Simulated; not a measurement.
# SrP2Cd2, revPBE: a self-consistent calculation at fixed positions

Program: an electronic-structure code (development build), plane waves with its own PAW datasets. The cell is a known structure type with other elements put in, at an estimated volume, with no exact symmetry. It was generated, and needn't be a real material.

## Input

Lengths are in Å, energies in eV and positions fractional. Keys for the starting density, mixing and convergence are left out.

```yaml
crystal:
  lattice:
    - [0.00077372, 4.58297455, -0.0037044]
    - [4.57532496, 0.00077372, 0.00288333]
    - [2.28437264, 2.29659809, -5.83326412]
  atoms:
    - { symbol: Sr, position: [0.966965, 0.018681, 0.036542] }
    - { symbol: P, position: [0.376501, 0.373461, 0.257032] }
    - { symbol: P, position: [0.614407, 0.623046, 0.810352] }
    - { symbol: Cd, position: [0.745991, 0.167708, 0.50372] }
    - { symbol: Cd, position: [0.231836, 0.723837, 0.471786] }
kpoints:
  mp_grid: { grid: [4, 4, 3], shift: [0.0, 0.5, 0.5] }
magnetization:
  spin_polarized: false
scf:
  occupations: { method: fermi_dirac }
  lower_state_search: "off"
hamiltonian:
  pseudopotentials: { kind: paw }
  xc: revpbe
basis:
  ecutwfc: 420
```

## Result

- Free energy: -21586.8811 eV per cell, -4317.3762 eV per atom (its zero depends on the PAW datasets)
- Energy extrapolated to zero smearing: -21586.8595 eV per cell
- Valence electrons: 60
- k-points at the start of the run: 24
- Spin: not polarised

Electrons near each atom are the smooth valence density's integral over a sphere (radii in Å: Sr 1.40, P 1.39, Cd 1.40). The spheres may overlap, only waves up to 11 Å⁻¹ are summed, and the values aren't ionic charges.

| Atom | Electrons |
|---|---|
| Sr 1 | 7.98 |
| P 2 | 4.47 |
| P 3 | 4.32 |
| Cd 4 | 18.79 |
| Cd 5 | 18.79 |

Long-wave Fourier components of the smooth valence density, as its integral over the cell times exp(-iG·r), in electrons:

| h k l | d, Å | Re | Im |
|---|---|---|---|
| 0 0 1 | 5.833 | -26.4 | -4.68 |
| 1 0 1 | 4.268 | -3.03 | 0.04 |
| 1 0 0 | 4.263 | 3.16 | 1.35 |
| 0 1 0 | 4.261 | 7.27 | 1.12 |
| 0 1 1 | 4.258 | -1.22 | -2.20 |
| 1 1 1 | 3.239 | -15.9 | -14.6 |
| 1 -1 0 | 3.237 | -17.6 | 9.07 |
| 1 0 2 | 2.967 | 12.2 | -0.32 |
| 0 1 -1 | 2.965 | -0.54 | -0.93 |
| 1 0 -1 | 2.963 | 7.45 | 2.38 |
| 0 1 2 | 2.961 | 4.62 | -3.37 |
| 0 0 2 | 2.916 | 26.6 | 3.42 |
| 1 -1 1 | 2.833 | 28.7 | -4.42 |
| 1 1 2 | 2.832 | 26.5 | 11.9 |

This state isn't known to be the ground state.
